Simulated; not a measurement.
# Gd2O2S, PBE: a self-consistent calculation at fixed positions

Program: an electronic-structure code (development build), plane waves with its own PAW datasets. The cell is strained, with displaced atoms. It was generated, and needn't be a real material.

## Input

Lengths are in Å, energies in eV and positions fractional. Keys for the starting density, mixing and convergence are left out.

```yaml
crystal:
  lattice:
    - [3.873048, 0.004109, 0.031131]
    - [-1.932966, 3.33114, -0.055446]
    - [0.053854, -0.079663, 6.698834]
  atoms:
    - { symbol: Gd, position: [0.300409, 0.698463, 0.267784], spin: 7, spin_axis: [1.0, 0.0, 0.0] }
    - { symbol: Gd, position: [0.675436, 0.319768, 0.695166], spin: 7, spin_axis: [-0.5, 0.86602, 0.0] }
    - { symbol: O, position: [0.407536, 0.70577, 0.614655] }
    - { symbol: O, position: [0.631276, 0.310126, 0.364645] }
    - { symbol: S, position: [0.989782, 0.972953, 0.008757] }
kpoints:
  mp_grid: { grid: [5, 5, 3], shift: [0.0, 0.0, 0.0] }
magnetization:
  noncollinear: true
  spin_orbit: false
scf:
  occupations: { method: fermi_dirac }
hamiltonian:
  pseudopotentials: { kind: paw }
  xc: pbe
basis:
  ecutwfc: 420
```

## Result

- Free energy: -20711.4517 eV per cell, -4142.2903 eV per atom (its zero depends on the PAW datasets)
- Energy extrapolated to zero smearing: -20711.4517 eV per cell
- Valence electrons: 54
- k-points at the start of the run: 38
- Spin: spinor wavefunctions
- Total spin moment of the cell: about (0.0, 0.0, 0.0) μB

Electrons near each atom are the smooth valence density's integral over a sphere (radii in Å: Gd 1.40, O 0.95, S 1.32). The spheres may overlap, only waves up to 11 Å⁻¹ are summed, and the values aren't ionic charges. The spin moments are the program's own, under a smooth weight round each atom that overlaps its neighbours', so an atom can show some of a neighbour's spin and they needn't add up to the total.

| Atom | Electrons | Spin moment (x, y, z), μB |
|---|---|---|
| Gd 1 | 15.86 | 5.74, -3.33, 0.00 |
| Gd 2 | 15.88 | -5.74, 3.33, 0.00 |
| O 3 | 5.73 | -0.15, 0.09, 0.00 |
| O 4 | 5.74 | 0.09, -0.05, 0.00 |
| S 5 | 5.44 | 0.01, -0.01, 0.00 |

Long-wave Fourier components of the smooth valence density, as the integral over the cell of the density times exp(-iG·r), in electrons:

| h k l | d, Å | Re | Im |
|---|---|---|---|
| 0 0 1 | 6.697 | -9.90 | -1.66 |
| 1 0 0 | 3.352 | -12.9 | 0.47 |
| 0 0 2 | 3.348 | -16.7 | -5.07 |
| 1 -1 0 | 3.345 | -16.6 | -2.24 |
| 0 1 0 | 3.333 | -8.47 | 1.20 |
| 1 -1 1 | 3.024 | 16.3 | 3.93 |
| 0 1 -1 | 3.012 | -6.03 | 2.65 |
| 1 0 1 | 3.000 | -4.84 | -3.78 |
| 1 0 -1 | 2.995 | 24.1 | -0.66 |
| 1 -1 -1 | 2.962 | 0.21 | -1.47 |
| 0 1 1 | 2.955 | 18.9 | 1.44 |
| 1 -1 2 | 2.398 | 13.8 | 2.03 |
| 0 1 -2 | 2.391 | 6.32 | -1.81 |
| 1 0 2 | 2.371 | 8.46 | 3.63 |

This state isn't known to be the ground state.
